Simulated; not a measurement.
# Y, a composed functional: a self-consistent calculation at fixed positions

Program: an electronic-structure code (development build), plane waves with its own PAW datasets. The system is an isolated atom, molecule or cluster in a periodic box.

## Input

Lengths are in Å, energies in eV and positions fractional. Keys for the starting density, mixing and convergence are left out.

```yaml
crystal:
  lattice:
    - [10.54403, 0.0, 0.0]
    - [0.0, 10.719718, 0.0]
    - [0.0, 0.0, 8.841625]
  atoms:
    - { symbol: "Y", position: [0.147975, 0.167204, 0.789769] }
kpoints:
  mp_grid: { grid: [1, 1, 1], shift: [0.0, 0.0, 0.0] }
magnetization:
  spin_polarized: false
scf:
  occupations: { method: fermi_dirac }
  lower_state_search: "off"
hamiltonian:
  pseudopotentials: { kind: paw }
  xc: { exchange: r2scan, correlation: pbe }
basis:
  ecutwfc: 500
```

## Result

- Free energy: -3854.1981 eV per cell, -3854.1981 eV per atom (its zero depends on the PAW datasets)
- Energy extrapolated to zero smearing: -3854.0358 eV per cell
- Valence electrons: 11
- k-points at the start of the run: 1
- Spin: not polarised

Electrons near each atom are the smooth valence density's integral over a sphere (radii in Å: Y 1.40). The spheres may overlap, only waves up to 11 Å⁻¹ are summed, and the values aren't ionic charges.

| Atom | Electrons |
|---|---|
| Y 1 | 8.66 |

Long-wave Fourier components of the smooth valence density, as its integral over the cell times exp(-iG·r), in electrons:

| h k l | d, Å | Re | Im |
|---|---|---|---|
| 0 1 0 | 10.720 | 5.01 | -8.73 |
| 1 0 0 | 10.544 | 6.00 | -8.05 |
| 0 0 1 | 8.842 | 2.39 | 9.35 |
| 1 1 0 | 7.517 | -3.69 | -8.50 |
| 1 -1 0 | 7.517 | 9.20 | 1.12 |
| 0 1 1 | 6.821 | 8.63 | 2.39 |
| 0 1 -1 | 6.821 | -6.43 | -6.23 |
| 1 0 1 | 6.775 | 8.26 | 3.40 |
| 1 0 -1 | 6.775 | -5.61 | -6.94 |
| 1 1 1 | 5.727 | 6.59 | -5.10 |
| 1 1 -1 | 5.727 | -8.23 | 1.32 |
| 1 -1 1 | 5.727 | 1.07 | 8.27 |
| 1 -1 -1 | 5.727 | 3.02 | -7.77 |
| 0 2 0 | 5.360 | -4.09 | -6.98 |

This state isn't known to be the ground state.
